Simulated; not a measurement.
# Ge2Au2Sm2, PBE +U: a self-consistent calculation at fixed positions

Program: an electronic-structure code (development build), plane waves with its own PAW datasets. The cell is a known structure type with other elements put in, at an estimated volume. It was generated, and needn't be a real material.

## Input

Lengths are in Å, energies in eV and positions fractional. Keys for the starting density, mixing and convergence are left out.

```yaml
crystal:
  lattice:
    - [2.22820412, 3.85935872, 0.0]
    - [-2.22820412, 3.85935872, 0.0]
    - [0.0, 0.0, 7.92907379]
  atoms:
    - { symbol: Ge, position: [0.3333, 0.3334, 0.2289] }
    - { symbol: Ge, position: [0.6666, 0.6667, 0.7289] }
    - { symbol: Au, position: [0.3333, 0.3334, 0.77] }
    - { symbol: Au, position: [0.6666, 0.6667, 0.27] }
    - { symbol: Sm, position: [0.0, 0.0, 0.0042], spin: 5.0 }
    - { symbol: Sm, position: [0.0, 0.0, 0.5042], spin: -5.0 }
kpoints:
  mp_grid: { grid: [5, 5, 3], shift: [0.0, 0.0, 0.0] }
magnetization:
  spin_polarized: true
scf:
  occupations: { method: fermi_dirac }
hamiltonian:
  pseudopotentials: { kind: paw }
  xc: pbe
  hubbard:
    projectors: all-electron-ortho-atomic
    sites: [{ species: Sm, l: f, u_eff: 6.16 }]
basis:
  ecutwfc: 420
```

## Result

- Free energy: -51380.4102 eV per cell, -8563.4017 eV per atom (its zero depends on the PAW datasets)
- Energy extrapolated to zero smearing: -51380.3268 eV per cell
- Valence electrons: 98
- k-points at the start of the run: 38
- Spin: collinear
- Total spin moment of the cell: about 0.0 μB

Electrons near each atom are the smooth valence density's integral over a sphere (radii in Å: Ge 1.40, Au 1.40, Sm 1.40). The spheres may overlap, only waves up to 11 Å⁻¹ are summed, and the values aren't ionic charges. The spin moments are the program's own, from other spheres that don't overlap.

| Atom | Electrons | Spin moment, μB |
|---|---|---|
| Ge 1 | 13.04 | 0.00 |
| Ge 2 | 13.04 | 0.00 |
| Au 3 | 17.97 | 0.00 |
| Au 4 | 17.97 | 0.00 |
| Sm 5 | 13.87 | 5.84 |
| Sm 6 | 13.87 | -5.84 |

Long-wave Fourier components of the smooth valence density, as its integral over the cell times exp(-iG·r), in electrons:

| h k l | d, Å | Re | Im |
|---|---|---|---|
| 0 0 2 | 3.965 | -27.0 | 0.09 |
| 0 1 0 | 3.859 | -3.47 | 0.01 |
| 1 0 0 | 3.859 | -3.47 | -0.01 |
| 1 1 0 | 3.859 | -3.45 | 0.00 |
| 0 1 1 | 3.470 | 4.60 | -5.29 |
| 0 1 -1 | 3.470 | -4.60 | -5.29 |
| 1 0 1 | 3.470 | 4.61 | -5.28 |
| 1 0 -1 | 3.470 | -4.60 | -5.29 |
| 1 1 1 | 3.470 | -4.60 | 5.29 |
| 1 1 -1 | 3.470 | 4.60 | 5.29 |
| 0 1 2 | 2.765 | 35.6 | -1.12 |
| 0 1 -2 | 2.765 | 35.6 | 1.11 |
| 1 0 2 | 2.765 | 35.6 | -1.11 |
| 1 0 -2 | 2.765 | 35.6 | 1.12 |

This state isn't known to be the ground state. An open f shell has many self-consistent states, and a run often ends in a higher one.
